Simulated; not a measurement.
# Tm4Pb2Pd4, PBE: a self-consistent calculation at fixed positions

Program: an electronic-structure code (development build), plane waves with its own PAW datasets. The cell is strained, with displaced atoms. It was generated, and needn't be a real material.

## Input

Lengths are in Å, energies in eV and positions fractional. Keys for the starting density, mixing and convergence are left out.

```yaml
crystal:
  lattice:
    - [7.8157, -0.030903, -0.01385]
    - [-0.030903, 7.776592, 0.018034]
    - [-0.006456, 0.008406, 3.597779]
  atoms:
    - { symbol: Tm, position: [0.184921, 0.662177, 0.568108], spin: 2.0 }
    - { symbol: Tm, position: [0.326016, 0.17441, 0.496374], spin: -2.0 }
    - { symbol: Tm, position: [0.816099, 0.346932, 0.479233], spin: 2.0 }
    - { symbol: Tm, position: [0.675924, 0.831448, 0.462006], spin: -2.0 }
    - { symbol: Pb, position: [0.000704, 0.012334, 0.972419] }
    - { symbol: Pb, position: [0.481986, 0.49826, 0.049153] }
    - { symbol: Pd, position: [0.386795, 0.871306, 0.004897], spin: 1.0 }
    - { symbol: Pd, position: [0.135892, 0.370801, 0.014504], spin: -1.0 }
    - { symbol: Pd, position: [0.633015, 0.120709, 0.02186], spin: 1.0 }
    - { symbol: Pd, position: [0.889826, 0.647919, 0.025982], spin: -1.0 }
kpoints:
  mp_grid: { grid: [3, 3, 5], shift: [0.0, 0.5, 0.5] }
magnetization:
  spin_polarized: true
scf:
  occupations: { method: fermi_dirac }
hamiltonian:
  pseudopotentials: { kind: paw }
  xc: pbe
basis:
  ecutwfc: 420
```

## Result

- Free energy: -103357.7169 eV per cell, -10335.7717 eV per atom (its zero depends on the PAW datasets)
- Energy extrapolated to zero smearing: -103357.2501 eV per cell
- Valence electrons: 192
- k-points at the start of the run: 23
- Spin: collinear
- Total spin moment of the cell: about 0.0 μB

Electrons near each atom are the smooth valence density's integral over a sphere (radii in Å: Tm 1.40, Pb 1.40, Pd 1.40). The spheres may overlap, only waves up to 11 Å⁻¹ are summed, and the values aren't ionic charges. The spin moments are the program's own, from other spheres that don't overlap.

| Atom | Electrons | Spin moment, μB |
|---|---|---|
| Tm 1 | 20.92 | 1.44 |
| Tm 2 | 20.90 | -1.43 |
| Tm 3 | 20.88 | 1.42 |
| Tm 4 | 20.92 | -1.44 |
| Pb 5 | 12.08 | 0.00 |
| Pb 6 | 12.15 | 0.00 |
| Pd 7 | 17.37 | -0.01 |
| Pd 8 | 17.41 | 0.00 |
| Pd 9 | 17.38 | 0.00 |
| Pd 10 | 17.36 | 0.00 |

Long-wave Fourier components of the smooth valence density, as its integral over the cell times exp(-iG·r), in electrons:

| h k l | d, Å | Re | Im |
|---|---|---|---|
| 1 0 0 | 7.816 | -2.25 | -1.86 |
| 0 1 0 | 7.776 | -1.04 | 1.06 |
| 1 -1 0 | 5.534 | -23.1 | 3.97 |
| 1 1 0 | 5.491 | -27.0 | 5.15 |
| 2 0 0 | 3.908 | -25.4 | 2.27 |
| 0 2 0 | 3.888 | -19.7 | 0.83 |
| 0 0 1 | 3.598 | 2.88 | -6.33 |
| 2 -1 0 | 3.503 | -3.82 | -6.49 |
| 1 -2 0 | 3.492 | 17.8 | 4.11 |
| 2 1 0 | 3.481 | 11.0 | 1.82 |
| 1 2 0 | 3.470 | -18.2 | -2.88 |
| 1 0 -1 | 3.272 | -10.2 | -9.05 |
| 0 1 1 | 3.271 | -0.83 | 1.93 |
| 1 0 1 | 3.264 | 15.0 | 4.52 |

This state isn't known to be the ground state. An open f shell has many self-consistent states, and a run often ends in a higher one.
